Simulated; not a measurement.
# V2Nb2O8, PBE +U: a self-consistent calculation at fixed positions

Program: an electronic-structure code (development build), plane waves with its own PAW datasets. The cell is a known structure type with other elements put in, at an estimated volume. It was generated, and needn't be a real material.

## Input

Lengths are in Å, energies in eV and positions fractional. Keys for the starting density, mixing and convergence are left out.

```yaml
crystal:
  lattice:
    - [5.10511013, 0.0, 0.0]
    - [0.0, 5.73404531, 0.0]
    - [-0.00496962, 0.0, 4.74206683]
  atoms:
    - { symbol: V, position: [0.25, 0.6687, 0.5] }
    - { symbol: V, position: [0.75, 0.3313, 0.5] }
    - { symbol: Nb, position: [0.25, 0.1824, 0.0] }
    - { symbol: Nb, position: [0.75, 0.8176, 0.0] }
    - { symbol: O, position: [0.919, 0.116, 0.767] }
    - { symbol: O, position: [0.581, 0.116, 0.233] }
    - { symbol: O, position: [0.081, 0.884, 0.233] }
    - { symbol: O, position: [0.419, 0.884, 0.767] }
    - { symbol: O, position: [0.418, 0.384, 0.738] }
    - { symbol: O, position: [0.082, 0.384, 0.262] }
    - { symbol: O, position: [0.582, 0.616, 0.262] }
    - { symbol: O, position: [0.918, 0.616, 0.738] }
kpoints:
  mp_grid: { grid: [4, 3, 4], shift: [0.5, 0.0, 0.5] }
magnetization:
  spin_polarized: true
scf:
  occupations: { method: fermi_dirac }
hamiltonian:
  pseudopotentials: { kind: paw }
  xc: pbe
  hubbard:
    projectors: all-electron-ortho-atomic
    sites: [{ species: V, l: d, u_eff: 1.97 }]
basis:
  ecutwfc: 420
```

## Result

- Free energy: -19476.1081 eV per cell, -1623.0090 eV per atom (its zero depends on the PAW datasets)
- Energy extrapolated to zero smearing: -19476.1070 eV per cell
- Valence electrons: 100
- k-points at the start of the run: 24 (the crystal's symmetry wasn't imposed)
- Spin: collinear
- Total spin moment of the cell: about 0.0 μB

Electrons near each atom are the smooth valence density's integral over a sphere (radii in Å: V 1.40, Nb 1.40, O 0.95). The spheres may overlap, only waves up to 11 Å⁻¹ are summed, and the values aren't ionic charges. The spin moments are the program's own, from other spheres that don't overlap.

| Atom | Electrons | Spin moment, μB |
|---|---|---|
| V 1 | 12.43 | 1.49 |
| V 2 | 12.43 | -1.49 |
| Nb 3 | 11.79 | -0.02 |
| Nb 4 | 11.79 | 0.02 |
| O 5 | 5.73 | 0.02 |
| O 6 | 5.73 | 0.02 |
| O 7 | 5.73 | -0.02 |
| O 8 | 5.73 | -0.02 |
| O 9 | 5.75 | 0.00 |
| O 10 | 5.75 | 0.00 |
| O 11 | 5.75 | 0.00 |
| O 12 | 5.75 | 0.00 |

Long-wave Fourier components of the smooth valence density, as the integral over the cell of the density times exp(-iG·r), in electrons:

| h k l | d, Å | Re | Im |
|---|---|---|---|
| 0 1 0 | 5.734 | -2.26 | 0.00 |
| 0 0 1 | 4.742 | -1.30 | 0.00 |
| 1 1 0 | 3.813 | 1.49 | 0.00 |
| 1 -1 0 | 3.813 | -1.49 | 0.00 |
| 0 1 1 | 3.654 | 18.2 | 0.00 |
| 0 1 -1 | 3.654 | 18.2 | 0.00 |
| 1 1 -1 | 2.973 | -25.0 | 0.00 |
| 1 -1 -1 | 2.973 | 25.0 | 0.00 |
| 1 1 1 | 2.970 | -25.0 | 0.00 |
| 1 -1 1 | 2.970 | 25.0 | 0.00 |
| 0 2 0 | 2.867 | -12.8 | 0.00 |
| 2 0 0 | 2.553 | -8.83 | 0.00 |
| 1 2 0 | 2.500 | -4.99 | 0.00 |
| 1 -2 0 | 2.500 | 4.99 | 0.00 |

This state isn't known to be the ground state.
